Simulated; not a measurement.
# B2Fe2O6, PBE: a self-consistent calculation at fixed positions

Program: an electronic-structure code (development build), plane waves with its own PAW datasets. The cell is strained, with displaced atoms. It was generated, and needn't be a real material.

## Input

Lengths are in Å, energies in eV and positions fractional. Keys for the starting density, mixing and convergence are left out.

```yaml
crystal:
  lattice:
    - [2.30361, 4.032178, -0.017115]
    - [-2.313, 4.037599, 0.02303]
    - [-0.038794, -2.686359, 4.896374]
  atoms:
    - { symbol: B, position: [0.237424, 0.264644, 0.764327] }
    - { symbol: B, position: [0.728094, 0.749326, 0.226315] }
    - { symbol: Fe, position: [0.011903, 0.984342, 0.003048] }
    - { symbol: Fe, position: [0.471613, 0.470284, 0.467449] }
    - { symbol: O, position: [0.537613, 0.961844, 0.764273] }
    - { symbol: O, position: [0.230237, 0.55189, 0.742125] }
    - { symbol: O, position: [0.948711, 0.248042, 0.752808] }
    - { symbol: O, position: [0.469928, 0.053025, 0.280567] }
    - { symbol: O, position: [0.72745, 0.482098, 0.25565] }
    - { symbol: O, position: [0.053708, 0.74613, 0.248424] }
kpoints:
  mp_grid: { grid: [5, 5, 4], shift: [0.5, 0.5, 0.5] }
magnetization:
  spin_polarized: false
scf:
  occupations: { method: fermi_dirac }
  lower_state_search: "off"
hamiltonian:
  pseudopotentials: { kind: paw }
  xc: pbe
basis:
  ecutwfc: 420
```

## Result

- Free energy: -12677.6612 eV per cell, -1267.7661 eV per atom (its zero depends on the PAW datasets)
- Energy extrapolated to zero smearing: -12677.5024 eV per cell
- Valence electrons: 74
- k-points at the start of the run: 50
- Spin: not polarised

Electrons near each atom are the smooth valence density's integral over a sphere (radii in Å: B 1.15, Fe 1.40, O 0.95). The spheres may overlap, only waves up to 11 Å⁻¹ are summed, and the values aren't ionic charges.

| Atom | Electrons |
|---|---|
| B 1 | 5.35 |
| B 2 | 5.45 |
| Fe 3 | 15.74 |
| Fe 4 | 16.15 |
| O 5 | 5.78 |
| O 6 | 5.83 |
| O 7 | 5.83 |
| O 8 | 5.94 |
| O 9 | 5.87 |
| O 10 | 5.80 |

Long-wave Fourier components of the smooth valence density, as its integral over the cell times exp(-iG·r), in electrons:

| h k l | d, Å | Re | Im |
|---|---|---|---|
| 0 0 1 | 4.898 | -0.10 | -2.88 |
| 1 1 -1 | 3.889 | 0.04 | -1.44 |
| 0 1 0 | 3.885 | -0.17 | -0.51 |
| 1 0 0 | 3.848 | -0.31 | -3.02 |
| 1 1 0 | 3.539 | 16.3 | 5.22 |
| 1 0 -1 | 3.536 | 17.6 | -2.18 |
| 0 1 -1 | 3.497 | 16.4 | 1.08 |
| 0 1 1 | 2.730 | 26.7 | 5.68 |
| 1 1 -2 | 2.714 | 25.9 | 1.92 |
| 1 0 1 | 2.687 | 26.5 | 4.62 |
| 0 0 2 | 2.449 | -5.12 | 5.63 |
| 1 0 -2 | 2.385 | 0.57 | 3.77 |
| 1 1 1 | 2.377 | 1.98 | -5.63 |
| 0 1 -2 | 2.353 | -0.30 | 0.99 |

This state isn't known to be the ground state.
